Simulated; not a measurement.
# PdAl2, PBE: a self-consistent calculation at fixed positions

Program: an electronic-structure code (development build), plane waves with its own PAW datasets. The cell is a known structure type with other elements put in, then strained and with its atoms displaced. It was generated, and needn't be a real material.

## Input

Lengths are in Å, energies in eV and positions fractional. Keys for the starting density, mixing and convergence are left out.

```yaml
crystal:
  lattice:
    - [0.012258, 2.949261, 2.94678]
    - [2.965669, -0.001701, 2.960739]
    - [2.958492, 2.956043, 0.005475]
  atoms:
    - { symbol: Pd, position: [0.008311, 0.99336, 0.999452] }
    - { symbol: Al, position: [0.267715, 0.244098, 0.248209] }
    - { symbol: Al, position: [0.750457, 0.735693, 0.764875] }
kpoints:
  mp_grid: { grid: [5, 5, 5], shift: [0.5, 0.5, 0.0] }
magnetization:
  spin_polarized: false
scf:
  occupations: { method: fermi_dirac }
  lower_state_search: "off"
hamiltonian:
  pseudopotentials: { kind: paw }
  xc: pbe
basis:
  ecutwfc: 420
```

## Result

- Free energy: -8049.6954 eV per cell, -2683.2318 eV per atom (its zero depends on the PAW datasets)
- Energy extrapolated to zero smearing: -8049.6836 eV per cell
- Valence electrons: 24
- k-points at the start of the run: 63
- Spin: not polarised

Electrons near each atom are the smooth valence density's integral over a sphere (radii in Å: Pd 1.40, Al 1.40). The spheres may overlap, only waves up to 11 Å⁻¹ are summed, and the values aren't ionic charges.

| Atom | Electrons |
|---|---|
| Pd 1 | 17.66 |
| Al 2 | 2.20 |
| Al 3 | 2.20 |

Long-wave Fourier components of the smooth valence density, as its integral over the cell times exp(-iG·r), in electrons:

| h k l | d, Å | Re | Im |
|---|---|---|---|
| 0 1 0 | 3.419 | 12.7 | 0.53 |
| 1 1 1 | 3.417 | 12.8 | -0.09 |
| 0 0 1 | 3.408 | 12.8 | 0.05 |
| 1 0 0 | 3.398 | 12.6 | -0.66 |
| 0 1 1 | 2.956 | 10.6 | 0.50 |
| 1 0 1 | 2.954 | 10.6 | -0.47 |
| 1 1 0 | 2.951 | 10.6 | -0.13 |
| 1 2 1 | 2.095 | 7.64 | 0.27 |
| 1 1 2 | 2.091 | 7.62 | -0.02 |
| 0 1 -1 | 2.091 | 7.61 | 0.28 |
| 1 -1 0 | 2.087 | 7.54 | -0.70 |
| 2 1 1 | 2.084 | 7.56 | -0.44 |
| 1 0 -1 | 2.082 | 7.54 | -0.43 |
| 1 2 2 | 1.786 | 6.00 | 0.23 |

This state isn't known to be the ground state.
